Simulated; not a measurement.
# P2, r2SCAN: a self-consistent calculation at fixed positions

Program: an electronic-structure code (development build), plane waves with its own PAW datasets. The system is an isolated atom, molecule or cluster in a periodic box.

## Input

Lengths are in Å, energies in eV and positions fractional. Keys for the starting density, mixing and convergence are left out.

```yaml
crystal:
  lattice:
    - [10.063528, 0.0, 0.0]
    - [0.0, 9.545872, 0.0]
    - [0.0, 0.0, 9.672166]
  atoms:
    - { symbol: P, position: [0.569022463, 0.427895262, 0.565886891], spin: 1.0 }
    - { symbol: P, position: [0.430977537, 0.572104738, 0.434113109], spin: 1.0 }
kpoints:
  mp_grid: { grid: [1, 1, 1], shift: [0.0, 0.0, 0.0] }
magnetization:
  spin_polarized: true
scf:
  occupations: { method: gaussian, width: 0.0195 }
hamiltonian:
  pseudopotentials: { kind: paw }
  xc: r2scan
basis:
  ecutwfc: 500
```

## Result

- Free energy: -1514.6423 eV per cell, -757.3211 eV per atom (its zero depends on the PAW datasets)
- Energy extrapolated to zero smearing: -1514.6423 eV per cell
- Valence electrons: 10
- k-points at the start of the run: 1 (the crystal's symmetry wasn't imposed)
- Spin: collinear
- Total spin moment of the cell: about 0.0 μB

Electrons near each atom are the smooth valence density's integral over a sphere (radii in Å: P 1.39). The spheres may overlap, only waves up to 11 Å⁻¹ are summed, and the values aren't ionic charges. The spin moments are the program's own, from other spheres that don't overlap.

| Atom | Electrons | Spin moment, μB |
|---|---|---|
| P 1 | 3.94 | -0.62 |
| P 2 | 3.94 | 0.62 |

Long-wave Fourier components of the smooth valence density, as its integral over the cell times exp(-iG·r), in electrons:

| h k l | d, Å | Re | Im |
|---|---|---|---|
| 1 0 0 | 10.063 | -8.23 | 0.00 |
| 0 0 1 | 9.672 | -8.23 | 0.00 |
| 0 1 0 | 9.546 | -8.07 | 0.00 |
| 1 0 1 | 6.973 | 5.44 | 0.00 |
| 1 0 -1 | 6.973 | 8.13 | 0.00 |
| 1 1 0 | 6.926 | 8.11 | 0.00 |
| 1 -1 0 | 6.926 | 5.19 | 0.00 |
| 0 1 1 | 6.794 | 8.04 | 0.00 |
| 0 1 -1 | 6.794 | 5.27 | 0.00 |
| 1 1 1 | 5.631 | -6.75 | 0.00 |
| 1 1 -1 | 5.631 | -6.64 | 0.00 |
| 1 -1 1 | 5.631 | -2.08 | 0.00 |
| 1 -1 -1 | 5.631 | -6.51 | 0.00 |
| 2 0 0 | 5.032 | 4.41 | 0.00 |

This state isn't known to be the ground state.
